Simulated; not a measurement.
# La3Mg3Cu3, PBE: a self-consistent calculation at fixed positions

Program: an electronic-structure code (development build), plane waves with its own PAW datasets. The cell is a known structure type with other elements put in, then strained and with its atoms displaced. It was generated, and needn't be a real material.

## Input

Lengths are in Å, energies in eV and positions fractional. Keys for the starting density, mixing and convergence are left out.

```yaml
crystal:
  lattice:
    - [7.020413, -0.089109, 0.031313]
    - [-3.587377, 6.216496, -0.056753]
    - [0.019151, -0.029023, 4.351663]
  atoms:
    - { symbol: La, position: [0.419385, 0.993604, 0.004454] }
    - { symbol: La, position: [0.566589, 0.572152, 0.003436] }
    - { symbol: La, position: [0.006037, 0.432288, 0.983801] }
    - { symbol: Mg, position: [0.748689, 0.992328, 0.503472] }
    - { symbol: Mg, position: [0.237957, 0.250784, 0.489239] }
    - { symbol: Mg, position: [0.003623, 0.758102, 0.50094] }
    - { symbol: Cu, position: [0.001112, 0.002139, 0.994325] }
    - { symbol: Cu, position: [0.674617, 0.335083, 0.499242] }
    - { symbol: Cu, position: [0.343592, 0.667416, 0.498741] }
kpoints:
  mp_grid: { grid: [3, 3, 4], shift: [0.5, 0.0, 0.0] }
magnetization:
  spin_polarized: false
scf:
  occupations: { method: fermi_dirac }
  lower_state_search: "off"
hamiltonian:
  pseudopotentials: { kind: paw }
  xc: pbe
basis:
  ecutwfc: 420
```

## Result

- Free energy: -44398.2041 eV per cell, -4933.1338 eV per atom (its zero depends on the PAW datasets)
- Energy extrapolated to zero smearing: -44398.0681 eV per cell
- Valence electrons: 120
- k-points at the start of the run: 19
- Spin: not polarised

Electrons near each atom are the smooth valence density's integral over a sphere (radii in Å: La 1.40, Mg 1.40, Cu 1.40). The spheres may overlap, only waves up to 11 Å⁻¹ are summed, and the values aren't ionic charges.

| Atom | Electrons |
|---|---|
| La 1 | 8.33 |
| La 2 | 8.33 |
| La 3 | 8.33 |
| Mg 4 | 9.11 |
| Mg 5 | 9.09 |
| Mg 6 | 9.08 |
| Cu 7 | 18.51 |
| Cu 8 | 18.55 |
| Cu 9 | 18.65 |

Long-wave Fourier components of the smooth valence density, as its integral over the cell times exp(-iG·r), in electrons:

| h k l | d, Å | Re | Im |
|---|---|---|---|
| 0 1 0 | 6.170 | 2.50 | 0.88 |
| 1 -1 0 | 6.168 | 3.32 | 1.98 |
| 1 0 0 | 6.036 | 2.83 | -0.26 |
| 0 0 1 | 4.351 | -21.8 | 0.40 |
| 1 -2 0 | 3.588 | 33.3 | 5.03 |
| 1 -1 1 | 3.579 | 18.5 | -1.43 |
| 0 1 -1 | 3.578 | 19.5 | -0.67 |
| 0 1 1 | 3.534 | 18.9 | -0.05 |
| 1 -1 -1 | 3.532 | 19.1 | -0.81 |
| 1 0 1 | 3.531 | 18.5 | -0.06 |
| 1 0 -1 | 3.528 | 19.9 | -2.88 |
| 1 1 0 | 3.511 | 33.3 | 3.87 |
| 2 -1 0 | 3.509 | 33.8 | -9.71 |
| 0 2 0 | 3.085 | 2.47 | 1.52 |

This state isn't known to be the ground state.
